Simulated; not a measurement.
# BYbRh3, a composed functional: a self-consistent calculation at fixed positions

Program: an electronic-structure code (development build), plane waves with its own PAW datasets. The cell is a slab in vacuum. It was generated, and needn't be a real material.

## Input

Lengths are in Å, energies in eV and positions fractional. Keys for the starting density, mixing and convergence are left out.

```yaml
crystal:
  lattice:
    - [4.145842, 0.0, 0.0]
    - [-0.005159, 4.148213, 0.0]
    - [0.0, 0.0, 19.09712058]
  atoms:
    - { symbol: B, position: [0.505927, 0.497279, 0.55490672], spin: 0.0 }
    - { symbol: Yb, position: [0.996486, 0.004061, 0.44777096], spin: 1.0 }
    - { symbol: Rh, position: [0.506146, 0.001614, 0.55359935], spin: 1.0 }
    - { symbol: Rh, position: [0.507193, 0.501578, 0.44509328], spin: 1.0 }
    - { symbol: Rh, position: [0.001989, 0.490975, 0.55390425], spin: 1.0 }
kpoints:
  mp_grid: { grid: [4, 4, 1], shift: [0.5, 0.0, 0.0] }
magnetization:
  spin_polarized: true
scf:
  occupations: { method: fermi_dirac }
hamiltonian:
  pseudopotentials: { kind: paw }
  xc:
    exchange: { pbe: { weight: 1.0, kappa: 0.505, mu: 0.2401 } }
    correlation: { pbe: { weight: 1.0, beta: 0.0535 } }
efield:
  axis: 3
  dipole_correction: true
  amplitude: 0.226
basis:
  ecutwfc: 420
```

## Result

- Free energy: -33209.8999 eV per cell, -6641.9800 eV per atom (its zero depends on the PAW datasets)
- Energy extrapolated to zero smearing: -33209.7255 eV per cell
- Valence electrons: 78
- k-points at the start of the run: 8
- Spin: collinear
- Total spin moment of the cell: about 0.5 μB

Electrons near each atom are the smooth valence density's integral over a sphere (radii in Å: B 1.15, Yb 1.40, Rh 1.40). The spheres may overlap, only waves up to 11 Å⁻¹ are summed, and the values aren't ionic charges. The spin moments are the program's own, from other spheres that don't overlap.

| Atom | Electrons | Spin moment, μB |
|---|---|---|
| B 1 | 3.25 | 0.00 |
| Yb 2 | 22.11 | 0.33 |
| Rh 3 | 16.34 | 0.06 |
| Rh 4 | 16.24 | 0.05 |
| Rh 5 | 16.33 | 0.06 |

Long-wave Fourier components of the smooth valence density, as the integral over the cell of the density times exp(-iG·r), in electrons:

| h k l | d, Å | Re | Im |
|---|---|---|---|
| 0 0 1 | 19.097 | -72.7 | -1.19 |
| 0 0 2 | 9.549 | 58.0 | 2.26 |
| 0 0 3 | 6.366 | -37.2 | -3.16 |
| 0 0 4 | 4.774 | 14.6 | 3.85 |
| 0 1 0 | 4.148 | 3.96 | -1.28 |
| 1 0 0 | 4.146 | 3.98 | 1.45 |
| 0 1 1 | 4.054 | -3.69 | -1.13 |
| 0 1 -1 | 4.054 | -4.07 | 3.52 |
| 1 0 1 | 4.051 | -3.68 | -3.65 |
| 1 0 -1 | 4.051 | -4.07 | 0.94 |
| 0 0 5 | 3.819 | 6.20 | -4.24 |
| 0 1 2 | 3.805 | 3.24 | 3.41 |
| 0 1 -2 | 3.805 | 3.92 | -5.34 |
| 1 0 2 | 3.803 | 3.16 | 5.41 |

This state isn't known to be the ground state.
